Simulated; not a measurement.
# Ba6Ag4As8V6N12, r2SCAN: a self-consistent calculation at fixed positions

Program: an electronic-structure code (development build), plane waves with its own PAW datasets. The cell is a stack of two films. It was generated, and needn't be a real material.

## Input

Lengths are in Å, energies in eV and positions fractional. Keys for the starting density, mixing and convergence are left out.

```yaml
crystal:
  lattice:
    - [4.127551, -0.007831, -0.000945]
    - [-1.513546, 7.501182, -0.014886]
    - [-0.004788, -0.043356, 21.142318]
  atoms:
    - { symbol: Ba, position: [0.391125, 0.786214, 0.252243] }
    - { symbol: Ba, position: [0.553342, 0.121606, 0.636889] }
    - { symbol: Ba, position: [0.129431, 0.266724, 0.31638] }
    - { symbol: Ba, position: [0.302085, 0.601777, 0.699748] }
    - { symbol: Ba, position: [0.186451, 0.361908, 0.091362] }
    - { symbol: Ba, position: [0.34938, 0.694394, 0.476781] }
    - { symbol: Ag, position: [0.497748, 0.0073, 0.079693] }
    - { symbol: Ag, position: [0.664956, 0.34158, 0.46122] }
    - { symbol: Ag, position: [0.86095, 0.717116, 0.106974] }
    - { symbol: Ag, position: [0.030422, 0.052053, 0.490121] }
    - { symbol: As, position: [0.358717, 0.71592, 0.029102] }
    - { symbol: As, position: [0.526141, 0.052246, 0.410872] }
    - { symbol: As, position: [0.011368, 0.005662, 0.157936] }
    - { symbol: As, position: [0.175434, 0.340431, 0.539875] }
    - { symbol: As, position: [0.779868, 0.563565, 0.353767] }
    - { symbol: As, position: [0.946308, 0.901935, 0.736088] }
    - { symbol: As, position: [0.744545, 0.489695, 0.214641] }
    - { symbol: As, position: [0.910952, 0.825506, 0.598591] }
    - { symbol: V, position: [0.072574, 0.294452, 0.835814] }
    - { symbol: V, position: [0.77704, 0.77387, 0.903161] }
    - { symbol: V, position: [0.465053, 0.250023, 0.970325] }
    - { symbol: V, position: [0.721398, 0.560782, 0.803072] }
    - { symbol: V, position: [0.425487, 0.032503, 0.868976] }
    - { symbol: V, position: [0.12209, 0.510683, 0.936456] }
    - { symbol: "N", position: [0.564378, 0.245863, 0.809295] }
    - { symbol: "N", position: [0.257116, 0.716751, 0.875419] }
    - { symbol: "N", position: [0.95286, 0.194296, 0.94286] }
    - { symbol: "N", position: [0.754075, 0.869538, 0.826375] }
    - { symbol: "N", position: [0.450205, 0.342931, 0.894424] }
    - { symbol: "N", position: [0.138773, 0.821243, 0.959038] }
    - { symbol: "N", position: [0.235238, 0.615035, 0.829045] }
    - { symbol: "N", position: [0.929581, 0.092881, 0.895877] }
    - { symbol: "N", position: [0.624338, 0.568125, 0.963669] }
    - { symbol: "N", position: [0.045744, 0.988992, 0.812593] }
    - { symbol: "N", position: [0.747098, 0.462581, 0.877898] }
    - { symbol: "N", position: [0.444628, 0.945958, 0.945959] }
kpoints:
  mp_grid: { grid: [5, 3, 1], shift: [0.0, 0.5, 0.5] }
magnetization:
  spin_polarized: false
scf:
  occupations: { method: fermi_dirac }
  lower_state_search: "off"
hamiltonian:
  pseudopotentials: { kind: paw }
  xc: r2scan
basis:
  ecutwfc: 500
```

## Result

- Free energy: -127237.5283 eV per cell, -3534.3758 eV per atom (its zero depends on the PAW datasets)
- Energy extrapolated to zero smearing: -127237.1642 eV per cell
- Valence electrons: 394
- k-points at the start of the run: 8
- Spin: not polarised

Electrons near each atom are the smooth valence density's integral over a sphere (radii in Å: Ba 1.40, Ag 1.40, As 1.40, V 1.40, N 1.02). The spheres may overlap, only waves up to 11 Å⁻¹ are summed, and the values aren't ionic charges.

| Atom | Electrons |
|---|---|
| Ba 1 | 7.41 |
| Ba 2 | 7.41 |
| Ba 3 | 7.41 |
| Ba 4 | 7.48 |
| Ba 5 | 7.47 |
| Ba 6 | 7.44 |
| Ag 7 | 18.20 |
| Ag 8 | 18.22 |
| Ag 9 | 18.23 |
| Ag 10 | 18.20 |
| As 11 | 14.43 |
| As 12 | 14.18 |
| As 13 | 14.20 |
| As 14 | 14.19 |
| As 15 | 14.00 |
| As 16 | 14.67 |
| As 17 | 13.99 |
| As 18 | 14.03 |
| V 19 | 12.71 |
| V 20 | 13.36 |
| V 21 | 12.79 |
| V 22 | 12.89 |
| V 23 | 13.32 |
| V 24 | 12.82 |
| N 25 | 4.74 |
| N 26 | 5.61 |
| N 27 | 5.44 |
| N 28 | 5.37 |
| N 29 | 5.39 |
| N 30 | 5.16 |
| N 31 | 5.51 |
| N 32 | 5.59 |
| N 33 | 4.81 |
| N 34 | 5.43 |
| N 35 | 5.40 |
| N 36 | 5.22 |

Long-wave Fourier components of the smooth valence density, as its integral over the cell times exp(-iG·r), in electrons:

| h k l | d, Å | Re | Im |
|---|---|---|---|
| 0 0 1 | 21.142 | 52.6 | 26.6 |
| 0 0 2 | 10.571 | 51.5 | 44.4 |
| 0 1 0 | 7.498 | 12.3 | 12.1 |
| 0 1 -1 | 7.076 | -0.09 | 25.0 |
| 0 1 1 | 7.058 | -6.09 | 42.7 |
| 0 0 3 | 7.047 | -58.5 | -2.65 |
| 0 1 -2 | 6.128 | -16.8 | 3.21 |
| 0 1 2 | 6.104 | 44.0 | -47.6 |
| 0 0 4 | 5.285 | -22.8 | 3.17 |
| 0 1 -3 | 5.146 | -21.6 | 47.6 |
| 0 1 3 | 5.125 | -2.98 | 0.58 |
| 0 1 -4 | 4.328 | -30.5 | -18.4 |
| 0 1 4 | 4.312 | -7.73 | -6.63 |
| 0 0 5 | 4.228 | -26.1 | -9.67 |

This state isn't known to be the ground state.
